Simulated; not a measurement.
# KF3Pb, r2SCAN: a self-consistent calculation at fixed positions

Program: an electronic-structure code (development build), plane waves with its own PAW datasets. The cell is disordered. It was generated, and needn't be a real material.

## Input

Lengths are in Å, energies in eV and positions fractional. Keys for the starting density, mixing and convergence are left out.

```yaml
crystal:
  lattice:
    - [5.285232, -0.689211, 0.035238]
    - [0.074945, 4.399992, -0.486183]
    - [0.131583, -0.565286, 4.801414]
  atoms:
    - { symbol: K, position: [0.540436, 0.338167, 0.514474] }
    - { symbol: F, position: [0.0783, 0.332408, 0.214361] }
    - { symbol: F, position: [0.342524, 0.731869, 0.17674] }
    - { symbol: F, position: [0.840508, 0.524573, 0.043102] }
    - { symbol: Pb, position: [0.002074, 0.941518, 0.756736] }
kpoints:
  mp_grid: { grid: [4, 4, 4], shift: [0.0, 0.5, 0.5] }
magnetization:
  spin_polarized: false
scf:
  occupations: { method: fermi_dirac }
  lower_state_search: "off"
hamiltonian:
  pseudopotentials: { kind: paw }
  xc: r2scan
basis:
  ecutwfc: 500
```

## Result

- Free energy: -15891.6282 eV per cell, -3178.3256 eV per atom (its zero depends on the PAW datasets)
- Energy extrapolated to zero smearing: -15891.6260 eV per cell
- Valence electrons: 44
- k-points at the start of the run: 32
- Spin: not polarised

Electrons near each atom are the smooth valence density's integral over a sphere (radii in Å: K 1.40, F 0.96, Pb 1.40). The spheres may overlap, only waves up to 11 Å⁻¹ are summed, and the values aren't ionic charges.

| Atom | Electrons |
|---|---|
| K 1 | 7.80 |
| F 2 | 6.64 |
| F 3 | 6.62 |
| F 4 | 6.63 |
| Pb 5 | 11.63 |

Long-wave Fourier components of the smooth valence density, as its integral over the cell times exp(-iG·r), in electrons:

| h k l | d, Å | Re | Im |
|---|---|---|---|
| 1 0 0 | 5.295 | 9.68 | -1.52 |
| 0 0 1 | 4.711 | 4.39 | -3.32 |
| 0 1 0 | 4.291 | -4.48 | -0.15 |
| 0 1 -1 | 3.592 | -1.27 | -5.26 |
| 1 0 1 | 3.563 | 2.55 | 5.69 |
| 1 -1 0 | 3.518 | 2.56 | -4.34 |
| 1 0 -1 | 3.478 | 14.5 | -4.38 |
| 1 1 0 | 3.175 | 7.76 | -3.63 |
| 1 -1 1 | 3.130 | 5.37 | 14.7 |
| 0 1 1 | 2.872 | -4.95 | 17.2 |
| 1 1 -1 | 2.836 | 3.30 | -16.8 |
| 2 0 0 | 2.647 | 9.10 | 2.75 |
| 1 -1 -1 | 2.585 | -14.1 | -7.95 |
| 1 1 1 | 2.468 | -12.7 | -0.93 |

This state isn't known to be the ground state.
